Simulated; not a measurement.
# GaO2Cu, a composed functional: a self-consistent calculation at fixed positions

Program: an electronic-structure code (development build), plane waves with its own PAW datasets. The cell is strained, with displaced atoms. It was generated, and needn't be a real material.

## Input

Lengths are in Å, energies in eV and positions fractional. Keys for the starting density, mixing and convergence are left out.

```yaml
crystal:
  lattice:
    - [0.785996, -1.341277, -2.628823]
    - [0.017557, 1.588994, -2.64963]
    - [5.219165, 1.351348, 2.594493]
  atoms:
    - { symbol: Ga, position: [0.49428, 0.524075, 0.507867] }
    - { symbol: O, position: [0.113867, 0.077147, 0.327348] }
    - { symbol: O, position: [0.904334, 0.848464, 0.68232] }
    - { symbol: Cu, position: [0.995516, 0.998396, 0.996399], spin: 1.0 }
kpoints:
  mp_grid: { grid: [4, 4, 2], shift: [0, 0, 0] }
magnetization:
  spin_polarized: true
scf:
  occupations: { method: cold, width: 0.0102 }
hamiltonian:
  pseudopotentials: { kind: paw }
  xc: { exchange: pbe, correlation: pbe, exx: { coeff: 0.152 } }
basis:
  ecutwfc: 420
```

## Result

The hybrid ran on the mesh above. Its free energy and density were then corrected to a 7×7×3 mesh, by adding the change that a PBE run showed between the two meshes.

- Free energy: -11542.8868 eV per cell, -2885.7217 eV per atom (its zero depends on the PAW datasets)
- Valence electrons: 44
- k-points at the start of the run: 20
- Spin: collinear, with every site's spin moment under 0.01 μB

Electrons near each atom are the smooth valence density's integral over a sphere (radii in Å: Ga 1.40, O 0.95, Cu 1.40). The spheres may overlap, only waves up to 11 Å⁻¹ are summed, and the values aren't ionic charges.

| Atom | Electrons |
|---|---|
| Ga 1 | 12.67 |
| O 2 | 5.75 |
| O 3 | 5.79 |
| Cu 4 | 18.94 |

Long-wave Fourier components of the smooth valence density, as the integral over the cell of the density times exp(-iG·r), in electrons:

| h k l | d, Å | Re | Im |
|---|---|---|---|
| 0 0 1 | 5.732 | 1.18 | 1.09 |
| 0 0 2 | 2.866 | 17.7 | 0.12 |
| 1 1 -1 | 2.636 | 11.7 | 2.11 |
| 0 1 0 | 2.621 | 11.3 | 2.83 |
| 1 0 0 | 2.593 | 11.6 | -0.28 |
| 1 1 0 | 2.560 | 23.1 | -0.14 |
| 0 1 -1 | 2.530 | 23.5 | -0.45 |
| 1 0 -1 | 2.501 | 22.9 | 0.71 |
| 0 1 1 | 2.260 | 13.6 | -2.44 |
| 1 1 -2 | 2.258 | 14.0 | -1.72 |
| 1 0 1 | 2.245 | 13.8 | 1.09 |
| 1 1 1 | 2.122 | -1.52 | 1.02 |
| 0 1 -2 | 2.095 | -1.44 | -1.88 |
| 1 0 -2 | 2.077 | -1.52 | -1.20 |

This state isn't known to be the ground state.
